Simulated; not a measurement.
# Cr2O2Br2, r2SCAN: a self-consistent calculation at fixed positions

Program: an electronic-structure code (development build), plane waves with its own PAW datasets. The cell is strained, with displaced atoms. It was generated, and needn't be a real material.

## Input

Lengths are in Å, energies in eV and positions fractional. Keys for the starting density, mixing and convergence are left out.

```yaml
crystal:
  lattice:
    - [3.881774, -0.000916, -0.029508]
    - [-0.000766, 3.216286, -0.021566]
    - [-0.06386, -0.055783, 8.557333]
  atoms:
    - { symbol: Cr, position: [0.25885, 0.259218, 0.099862] }
    - { symbol: Cr, position: [0.753478, 0.755744, 0.89921] }
    - { symbol: O, position: [0.256812, 0.751706, 0.962761] }
    - { symbol: O, position: [0.769938, 0.267783, 0.030929] }
    - { symbol: Br, position: [0.239321, 0.757258, 0.324064] }
    - { symbol: Br, position: [0.763031, 0.259026, 0.682391] }
kpoints:
  mp_grid: { grid: [5, 6, 2], shift: [0.5, 0.0, 0.0] }
magnetization:
  spin_polarized: true
scf:
  occupations: { method: fermi_dirac }
hamiltonian:
  pseudopotentials: { kind: paw }
  xc: r2scan
basis:
  ecutwfc: 500
```

## Result

- Free energy: -13493.5571 eV per cell, -2248.9262 eV per atom (its zero depends on the PAW datasets)
- Energy extrapolated to zero smearing: -13493.5570 eV per cell
- Valence electrons: 54
- k-points at the start of the run: 32
- Spin: collinear
- Total spin moment of the cell: about 6.0 μB

Electrons near each atom are the smooth valence density's integral over a sphere (radii in Å: Cr 1.40, O 0.95, Br 1.40). The spheres may overlap, only waves up to 11 Å⁻¹ are summed, and the values aren't ionic charges. The spin moments are the program's own, from other spheres that don't overlap.

| Atom | Electrons | Spin moment, μB |
|---|---|---|
| Cr 1 | 13.67 | 2.46 |
| Cr 2 | 13.81 | 2.41 |
| O 3 | 5.79 | 0.01 |
| O 4 | 5.80 | 0.01 |
| Br 5 | 6.16 | -0.01 |
| Br 6 | 6.19 | 0.00 |

Long-wave Fourier components of the smooth valence density, as its integral over the cell times exp(-iG·r), in electrons:

| h k l | d, Å | Re | Im |
|---|---|---|---|
| 0 0 1 | 8.556 | 27.0 | 0.40 |
| 0 0 2 | 4.278 | 10.4 | 0.67 |
| 1 0 0 | 3.881 | 0.67 | -0.02 |
| 1 0 -1 | 3.555 | 16.5 | -0.22 |
| 1 0 1 | 3.515 | -16.5 | 0.46 |
| 0 1 0 | 3.216 | -0.73 | 0.04 |
| 0 1 -1 | 3.024 | 6.97 | -0.49 |
| 0 1 1 | 2.997 | -8.20 | 0.22 |
| 1 0 -2 | 2.896 | 9.60 | -0.49 |
| 1 0 2 | 2.853 | -9.64 | 0.21 |
| 0 0 3 | 2.852 | 6.36 | 0.06 |
| 0 1 -2 | 2.587 | 22.1 | -1.18 |
| 0 1 2 | 2.554 | -22.6 | 1.01 |
| 1 -1 0 | 2.477 | 4.79 | 0.16 |

This state isn't known to be the ground state.
